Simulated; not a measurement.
# K2MnSe2O6, r2SCAN: a self-consistent calculation at fixed positions

Program: an electronic-structure code (development build), plane waves with its own PAW datasets. The cell is strained, with displaced atoms. It was generated, and needn't be a real material.

## Input

Lengths are in Å, energies in eV and positions fractional. Keys for the starting density, mixing and convergence are left out.

```yaml
crystal:
  lattice:
    - [2.821249, 4.823924, -0.026847]
    - [-2.824653, 4.825889, -0.088236]
    - [0.069165, -3.290234, 6.138863]
  atoms:
    - { symbol: K, position: [0.202415, 0.191455, 0.578201] }
    - { symbol: K, position: [0.808104, 0.810948, 0.414009] }
    - { symbol: Mn, position: [0.985909, 0.000868, 0.002933], spin: 4.5 }
    - { symbol: Se, position: [0.598028, 0.642491, 0.884063] }
    - { symbol: Se, position: [0.355869, 0.383801, 0.11474] }
    - { symbol: O, position: [0.743341, 0.280461, 0.769906] }
    - { symbol: O, position: [0.758486, 0.774514, 0.768879] }
    - { symbol: O, position: [0.276302, 0.755363, 0.771015] }
    - { symbol: O, position: [0.243268, 0.718997, 0.234681] }
    - { symbol: O, position: [0.710451, 0.258376, 0.223224] }
    - { symbol: O, position: [0.237205, 0.271892, 0.230149] }
kpoints:
  mp_grid: { grid: [4, 4, 3], shift: [0.0, 0.0, 0.5] }
magnetization:
  spin_polarized: true
scf:
  occupations: { method: fermi_dirac, width: 0.0696 }
hamiltonian:
  pseudopotentials: { kind: paw }
  xc: r2scan
basis:
  ecutwfc: 500
```

## Result

- Free energy: -21356.6174 eV per cell, -1941.5107 eV per atom (its zero depends on the PAW datasets)
- Energy extrapolated to zero smearing: -21356.6174 eV per cell
- Valence electrons: 101
- k-points at the start of the run: 26
- Spin: collinear
- Total spin moment of the cell: about 5.0 μB

Electrons near each atom are the smooth valence density's integral over a sphere (radii in Å: K 1.40, Mn 1.40, Se 1.40, O 0.95). The spheres may overlap, only waves up to 11 Å⁻¹ are summed, and the values aren't ionic charges. The spin moments are the program's own, from other spheres that don't overlap.

| Atom | Electrons | Spin moment, μB |
|---|---|---|
| K 1 | 7.85 | 0.00 |
| K 2 | 7.86 | 0.00 |
| Mn 3 | 14.12 | 4.04 |
| Se 4 | 16.90 | 0.01 |
| Se 5 | 17.49 | 0.00 |
| O 6 | 5.75 | 0.03 |
| O 7 | 5.66 | 0.05 |
| O 8 | 5.96 | 0.02 |
| O 9 | 5.91 | 0.03 |
| O 10 | 5.81 | 0.04 |
| O 11 | 5.84 | 0.02 |

Long-wave Fourier components of the smooth valence density, as its integral over the cell times exp(-iG·r), in electrons:

| h k l | d, Å | Re | Im |
|---|---|---|---|
| 0 0 1 | 6.098 | 25.7 | -0.47 |
| 1 0 0 | 4.716 | -3.39 | -1.75 |
| 1 1 -1 | 4.692 | -2.24 | 0.07 |
| 0 1 0 | 4.673 | -2.56 | 1.32 |
| 0 1 -1 | 4.357 | 11.5 | -1.84 |
| 1 0 -1 | 4.287 | 10.7 | 1.99 |
| 1 1 0 | 4.225 | 12.2 | 3.24 |
| 1 1 -2 | 3.359 | -19.3 | -1.70 |
| 1 0 1 | 3.346 | -19.3 | -2.47 |
| 0 1 1 | 3.284 | -19.4 | 2.95 |
| 0 0 2 | 3.049 | -7.88 | -0.20 |
| 0 1 -2 | 2.971 | 37.7 | -1.96 |
| 1 0 -2 | 2.916 | 34.3 | 2.30 |
| 1 1 1 | 2.882 | 36.9 | 1.70 |

This state isn't known to be the ground state.
